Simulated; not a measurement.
# F6Cs2KCr, PBE: a self-consistent calculation at fixed positions

Program: an electronic-structure code (development build), plane waves with its own PAW datasets. The cell is a known structure type with other elements put in, then strained and with its atoms displaced. It was generated, and needn't be a real material.

## Input

Lengths are in Å, energies in eV and positions fractional. Keys for the starting density, mixing and convergence are left out.

```yaml
crystal:
  lattice:
    - [0.016608, 4.522554, 4.484894]
    - [4.578867, -0.026637, 4.528139]
    - [4.543, 4.529932, 0.00923]
  atoms:
    - { symbol: F, position: [0.760805, 0.222415, 0.217428] }
    - { symbol: F, position: [0.193697, 0.820748, 0.2551] }
    - { symbol: F, position: [0.195064, 0.796529, 0.808959] }
    - { symbol: F, position: [0.850387, 0.200179, 0.746255] }
    - { symbol: F, position: [0.171591, 0.193222, 0.797391] }
    - { symbol: F, position: [0.772364, 0.783631, 0.241988] }
    - { symbol: Cs, position: [0.271314, 0.280332, 0.210398] }
    - { symbol: Cs, position: [0.832161, 0.719596, 0.687673] }
    - { symbol: K, position: [0.507653, 0.505205, 0.481225] }
    - { symbol: Cr, position: [0.988648, 0.974748, 0.054077] }
kpoints:
  mp_grid: { grid: [4, 4, 4], shift: [0.0, 0.0, 0.0] }
magnetization:
  spin_polarized: true
  magnetic_field: 3.17
scf:
  occupations: { method: tetrahedron }
hamiltonian:
  pseudopotentials: { kind: paw }
  xc: pbe
basis:
  ecutwfc: 420
```

## Result

- Free energy: -21117.1411 eV per cell, -2111.7141 eV per atom (its zero depends on the PAW datasets)
- Valence electrons: 83
- k-points at the start of the run: 36
- Spin: collinear
- Total spin moment of the cell: about 3.0 μB

Electrons near each atom are the smooth valence density's integral over a sphere (radii in Å: F 0.96, Cs 1.40, K 1.40, Cr 1.40). The spheres may overlap, only waves up to 11 Å⁻¹ are summed, and the values aren't ionic charges. The spin moments are the program's own, from other spheres that don't overlap.

| Atom | Electrons | Spin moment, μB |
|---|---|---|
| F 1 | 6.73 | 0.02 |
| F 2 | 6.75 | 0.03 |
| F 3 | 6.71 | 0.01 |
| F 4 | 6.68 | -0.01 |
| F 5 | 6.74 | 0.02 |
| F 6 | 6.76 | 0.04 |
| Cs 7 | 6.70 | 0.00 |
| Cs 8 | 6.73 | 0.00 |
| K 9 | 7.88 | 0.00 |
| Cr 10 | 14.50 | 2.26 |

Long-wave Fourier components of the smooth valence density, as its integral over the cell times exp(-iG·r), in electrons:

| h k l | d, Å | Re | Im |
|---|---|---|---|
| 0 1 0 | 5.273 | 13.8 | 1.80 |
| 1 1 1 | 5.232 | 16.0 | -1.07 |
| 0 0 1 | 5.218 | 8.84 | -5.44 |
| 1 0 0 | 5.206 | 19.7 | 0.73 |
| 0 1 1 | 4.552 | 21.3 | -4.59 |
| 1 0 1 | 4.539 | 20.9 | 0.55 |
| 1 1 0 | 4.502 | 22.5 | 1.22 |
| 1 -1 0 | 3.221 | 14.8 | -3.29 |
| 1 2 1 | 3.220 | 13.9 | -3.59 |
| 0 1 -1 | 3.208 | 10.8 | 0.59 |
| 1 1 2 | 3.208 | 10.9 | 1.97 |
| 2 1 1 | 3.184 | 15.4 | -0.30 |
| 1 0 -1 | 3.183 | 9.63 | -7.50 |
| 0 2 1 | 2.756 | 10.4 | 0.75 |

This state isn't known to be the ground state.
